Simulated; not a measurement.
# NbCrF6, PBEsol: a self-consistent calculation at fixed positions

Program: an electronic-structure code (development build), plane waves with its own PAW datasets. The cell is strained, with displaced atoms. It was generated, and needn't be a real material.

## Input

Lengths are in Å, energies in eV and positions fractional. Keys for the starting density, mixing and convergence are left out.

```yaml
crystal:
  lattice:
    - [-0.004709, 5.708367, 0.095751]
    - [5.473146, -0.004709, 0.128766]
    - [2.635986, 2.778783, -4.097551]
  atoms:
    - { symbol: Nb, position: [0.986641, 0.000494, 0.998666], spin: 1, spin_axis: [1.0, 0.0, 0.0] }
    - { symbol: Cr, position: [0.502127, 0.489641, 0.001838], spin: 3, spin_axis: [-0.5, 0.86602, 0.0] }
    - { symbol: F, position: [0.244325, 0.249768, 0.992883] }
    - { symbol: F, position: [0.25799, 0.763124, 0.990771] }
    - { symbol: F, position: [0.748903, 0.76005, 0.011782] }
    - { symbol: F, position: [0.747246, 0.241528, 0.012514] }
    - { symbol: F, position: [0.228761, 0.200076, 0.564234] }
    - { symbol: F, position: [0.78249, 0.783963, 0.436452] }
kpoints:
  mp_grid: { grid: [4, 4, 4], shift: [0.5, 0.5, 0.0] }
magnetization:
  noncollinear: true
  spin_orbit: false
scf:
  occupations: { method: fermi_dirac }
hamiltonian:
  pseudopotentials: { kind: paw }
  xc: pbesol
basis:
  ecutwfc: 420
```

## Result

- Free energy: -12651.0481 eV per cell, -1581.3810 eV per atom (its zero depends on the PAW datasets)
- Energy extrapolated to zero smearing: -12650.9847 eV per cell
- Valence electrons: 69
- k-points at the start of the run: 32
- Spin: spinor wavefunctions
- Total spin moment of the cell: about (-1.8, 3.0, 0.0) μB

Electrons near each atom are the smooth valence density's integral over a sphere (radii in Å: Nb 1.40, Cr 1.40, F 0.96). The spheres may overlap, only waves up to 11 Å⁻¹ are summed, and the values aren't ionic charges. The spin moments are the program's own, under a smooth weight round each atom that overlaps its neighbours', so an atom can show some of a neighbour's spin and they needn't add up to the total.

| Atom | Electrons | Spin moment (x, y, z), μB |
|---|---|---|
| Nb 1 | 12.66 | 0.19, -0.32, 0.00 |
| Cr 2 | 13.29 | -1.74, 2.95, 0.00 |
| F 3 | 6.75 | -0.06, 0.09, 0.00 |
| F 4 | 6.74 | -0.04, 0.07, 0.00 |
| F 5 | 6.80 | -0.02, 0.04, 0.00 |
| F 6 | 6.79 | -0.06, 0.11, 0.00 |
| F 7 | 6.77 | -0.03, 0.05, 0.00 |
| F 8 | 6.77 | -0.03, 0.05, 0.00 |

Long-wave Fourier components of the smooth valence density, as its integral over the cell times exp(-iG·r), in electrons:

| h k l | d, Å | Re | Im |
|---|---|---|---|
| 1 0 0 | 4.798 | -0.23 | 0.79 |
| 0 1 0 | 4.686 | 2.51 | -0.62 |
| 1 0 1 | 4.648 | 2.15 | 0.93 |
| 0 1 1 | 4.489 | 0.72 | -0.52 |
| 0 0 1 | 4.205 | 33.1 | -0.34 |
| 1 -1 0 | 3.954 | 31.1 | -0.50 |
| 1 1 1 | 3.942 | 31.3 | 1.12 |
| 1 1 0 | 2.962 | 5.94 | 0.65 |
| 1 -1 1 | 2.895 | 6.17 | 1.15 |
| 1 -1 -1 | 2.866 | 5.24 | 1.36 |
| 2 0 1 | 2.853 | 4.68 | 0.17 |
| 1 1 2 | 2.797 | 5.45 | 0.63 |
| 0 2 1 | 2.734 | 4.47 | 3.28 |
| 1 0 -1 | 2.551 | -9.61 | 0.62 |

This state isn't known to be the ground state.
